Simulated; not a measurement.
# AgO2Fe, r2SCAN +U: a self-consistent calculation at fixed positions

Program: an electronic-structure code (development build), plane waves with its own PAW datasets. The cell is strained, with displaced atoms. It was generated, and needn't be a real material.

## Input

Lengths are in Å, energies in eV and positions fractional. Keys for the starting density, mixing and convergence are left out.

```yaml
crystal:
  lattice:
    - [2.960346, 0.001111, 0.033323]
    - [-1.479211, 2.574131, -0.017252]
    - [-1.411908, 0.856279, 5.978826]
  atoms:
    - { symbol: Ag, position: [0.977975, 0.983474, 0.982551] }
    - { symbol: O, position: [0.112981, 0.894119, 0.333824] }
    - { symbol: O, position: [0.872522, 0.095079, 0.665576] }
    - { symbol: Fe, position: [0.516408, 0.513463, 0.490453] }
kpoints:
  mp_grid: { grid: [7, 7, 3], shift: [0.5, 0.0, 0.5] }
magnetization:
  spin_polarized: true
scf:
  occupations: { method: cold, width: 0.0288 }
hamiltonian:
  pseudopotentials: { kind: paw }
  xc: r2scan
  hubbard:
    projectors: all-electron-ortho-atomic
    sites: [{ species: Fe, l: d, u_eff: 3.24 }]
basis:
  ecutwfc: 500
```

## Result

- Free energy: -13224.7134 eV per cell, -3306.1783 eV per atom (its zero depends on the PAW datasets)
- Energy extrapolated to zero smearing: -13224.7134 eV per cell
- Valence electrons: 47
- k-points at the start of the run: 74
- Spin: collinear
- Total spin moment of the cell: about 5.0 μB

Electrons near each atom are the smooth valence density's integral over a sphere (radii in Å: Ag 1.40, O 0.95, Fe 1.40). The spheres may overlap, only waves up to 11 Å⁻¹ are summed, and the values aren't ionic charges. The spin moments are the program's own, from other spheres that don't overlap.

| Atom | Electrons | Spin moment, μB |
|---|---|---|
| Ag 1 | 18.37 | 0.03 |
| O 2 | 5.83 | 0.29 |
| O 3 | 5.86 | 0.28 |
| Fe 4 | 16.11 | 3.92 |

Eigenvalues of the Hubbard occupation matrices (spin up; spin down):

- Fe 4 3d: 0.99 0.99 1.00 1.00 1.00; 0.07 0.08 0.09 0.27 0.28

Long-wave Fourier components of the smooth valence density, as the integral over the cell of the density times exp(-iG·r), in electrons:

| h k l | d, Å | Re | Im |
|---|---|---|---|
| 0 0 1 | 5.995 | -3.10 | 0.99 |
| 0 0 2 | 2.997 | 19.0 | 4.07 |
| 0 1 0 | 2.549 | 7.35 | 2.22 |
| 1 0 0 | 2.548 | 6.68 | 2.82 |
| 1 -1 -1 | 2.533 | 6.91 | 0.03 |
| 1 -1 0 | 2.480 | 22.0 | 0.20 |
| 0 1 1 | 2.475 | 21.1 | 2.04 |
| 1 0 -1 | 2.456 | 22.1 | -1.21 |
| 1 0 1 | 2.248 | 11.9 | 1.65 |
| 0 1 -1 | 2.235 | 12.3 | -1.59 |
| 1 -1 -2 | 2.209 | 11.8 | -3.06 |
| 1 -1 1 | 2.108 | -6.01 | 0.85 |
| 0 1 2 | 2.093 | -6.14 | 2.30 |
| 1 0 -2 | 2.071 | -5.74 | 0.94 |

This state isn't known to be the ground state.
